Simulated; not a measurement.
# NaCrSe2, PBE0: a self-consistent calculation at fixed positions

Program: an electronic-structure code (development build), plane waves with its own PAW datasets. The cell matches entry 9012111 of the Crystallography Open Database, at 1.023 times its volume per atom.

## Input

Lengths are in Å, energies in eV and positions fractional. Keys for the starting density, mixing and convergence are left out.

```yaml
crystal:
  lattice:
    - [1.88029438, 1.08558624, 6.85020013]
    - [-1.88029438, 1.08558624, 6.85020013]
    - [0.0, -2.17117249, 6.85020013]
  atoms:
    - { symbol: Na, position: [0.5, 0.5, 0.5] }
    - { symbol: Cr, position: [0.0, 0.0, 0.0], spin: 3.0 }
    - { symbol: Se, position: [0.2656, 0.2656, 0.2656] }
    - { symbol: Se, position: [0.7344, 0.7344, 0.7344] }
kpoints:
  mp_grid: { grid: [6, 6, 6], shift: [0, 0, 0] }
magnetization:
  spin_polarized: true
scf:
  occupations: { method: methfessel_paxton, width: 0.2928 }
hamiltonian:
  pseudopotentials: { kind: paw }
  xc: pbe0
basis:
  ecutwfc: 420
```

## Result

- Free energy: -15808.7821 eV per cell, -3952.1955 eV per atom (its zero depends on the PAW datasets)
- Energy extrapolated to zero smearing: -15808.7821 eV per cell
- Valence electrons: 55
- k-points at the start of the run: 32
- Spin: collinear
- Total spin moment of the cell: about 3.0 μB

Electrons near each atom are the smooth valence density's integral over a sphere (radii in Å: Na 1.40, Cr 1.40, Se 1.40). The spheres may overlap, only waves up to 11 Å⁻¹ are summed, and the values aren't ionic charges. The spin moments are the program's own, from other spheres that don't overlap.

| Atom | Electrons | Spin moment, μB |
|---|---|---|
| Na 1 | 8.29 | -0.01 |
| Cr 2 | 13.11 | 3.06 |
| Se 3 | 15.15 | -0.12 |
| Se 4 | 15.15 | -0.12 |

Long-wave Fourier components of the smooth valence density, as its integral over the cell times exp(-iG·r), in electrons:

| h k l | d, Å | Re | Im |
|---|---|---|---|
| 1 1 1 | 6.850 | 13.0 | 0.00 |
| 2 2 2 | 3.425 | -2.69 | 0.00 |
| 0 0 1 | 3.217 | 0.66 | 0.00 |
| 1 0 0 | 3.217 | 0.66 | 0.00 |
| 0 1 0 | 3.217 | 0.66 | 0.00 |
| 1 0 1 | 3.105 | -5.69 | 0.00 |
| 1 1 0 | 3.105 | -5.69 | 0.00 |
| 0 1 1 | 3.105 | -5.69 | 0.00 |
| 1 1 2 | 2.751 | 34.1 | 0.00 |
| 2 1 1 | 2.751 | 34.1 | 0.00 |
| 1 2 1 | 2.751 | 34.1 | 0.00 |
| 2 1 2 | 2.553 | -7.02 | 0.00 |
| 2 2 1 | 2.553 | -7.02 | 0.00 |
| 1 2 2 | 2.553 | -7.02 | 0.00 |

This state isn't known to be the ground state.
